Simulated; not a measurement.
# Sn2H8C, a composed functional: a self-consistent calculation at fixed positions

Program: an electronic-structure code (development build), plane waves with its own PAW datasets. The cell is a crystal's, with a point defect. It was generated, and needn't be a real material.

## Input

Lengths are in Å, energies in eV and positions fractional. Keys for the starting density, mixing and convergence are left out.

```yaml
crystal:
  lattice:
    - [-0.035931, 4.713215, -0.023924]
    - [4.581936, -2.391667, 0.086334]
    - [-0.303549, 2.398, -7.880426]
  atoms:
    - { symbol: Sn, position: [0.913922, 0.74355, 0.752405] }
    - { symbol: Sn, position: [0.065597, 0.248952, 0.252331] }
    - { symbol: H, position: [0.96436, 0.453543, 0.808254] }
    - { symbol: H, position: [0.325408, 0.055094, 0.687174] }
    - { symbol: H, position: [0.025098, 0.538966, 0.196901] }
    - { symbol: H, position: [0.666575, 0.957549, 0.310701] }
    - { symbol: H, position: [0.756976, 0.643518, 0.572265] }
    - { symbol: H, position: [0.683876, 0.864364, 0.927944] }
    - { symbol: H, position: [0.257814, 0.356439, 0.426585] }
    - { symbol: H, position: [0.300573, 0.136017, 0.078232] }
    - { symbol: C, position: [0.395932, 0.126296, 0.460929] }
kpoints:
  mp_grid: { grid: [5, 4, 3], shift: [0.0, 0.5, 0.0] }
magnetization:
  spin_polarized: false
scf:
  occupations: { method: fermi_dirac, width: 0.0884 }
  lower_state_search: "off"
hamiltonian:
  pseudopotentials: { kind: paw }
  xc:
    exchange: { pbe: { weight: 1.0, kappa: 0.895, mu: 0.1478 } }
    correlation: { pbe: { weight: 1.0, beta: 0.0485 } }
total_charge: -1
basis:
  ecutwfc: 420
```

## Result

- Free energy: -12303.4405 eV per cell, -1118.4946 eV per atom (its zero depends on the PAW datasets)
- Energy extrapolated to zero smearing: -12303.3760 eV per cell
- Valence electrons: 41
- k-points at the start of the run: 30
- Spin: not polarised

Electrons near each atom are the smooth valence density's integral over a sphere (radii in Å: Sn 1.40, H 0.66, C 1.06). The spheres may overlap, only waves up to 11 Å⁻¹ are summed, and the values aren't ionic charges.

| Atom | Electrons |
|---|---|
| Sn 1 | 12.54 |
| Sn 2 | 12.57 |
| H 3 | 0.63 |
| H 4 | 0.60 |
| H 5 | 0.64 |
| H 6 | 0.62 |
| H 7 | 0.62 |
| H 8 | 0.64 |
| H 9 | 0.62 |
| H 10 | 0.65 |
| C 11 | 3.18 |

Long-wave Fourier components of the smooth valence density, as its integral over the cell times exp(-iG·r), in electrons:

| h k l | d, Å | Re | Im |
|---|---|---|---|
| 0 0 1 | 7.862 | -3.75 | -1.02 |
| 0 1 0 | 4.558 | 1.94 | -2.34 |
| 1 -1 1 | 4.102 | 18.0 | 3.71 |
| 1 0 0 | 4.038 | 15.7 | -0.67 |
| 0 1 -1 | 4.036 | 19.5 | 3.35 |
| 1 -1 0 | 4.035 | 8.56 | -2.78 |
| 1 0 1 | 4.008 | -7.43 | 1.82 |
| 0 0 2 | 3.931 | -17.6 | 1.98 |
| 0 1 1 | 3.857 | -21.5 | 1.26 |
| 1 -1 2 | 3.337 | -7.29 | -2.69 |
| 1 0 -1 | 3.284 | 11.0 | 1.63 |
| 1 0 2 | 3.235 | -18.3 | -2.76 |
| 1 -1 -1 | 3.232 | -16.4 | 1.52 |
| 0 1 -2 | 3.057 | 1.18 | -2.22 |

This state isn't known to be the ground state.
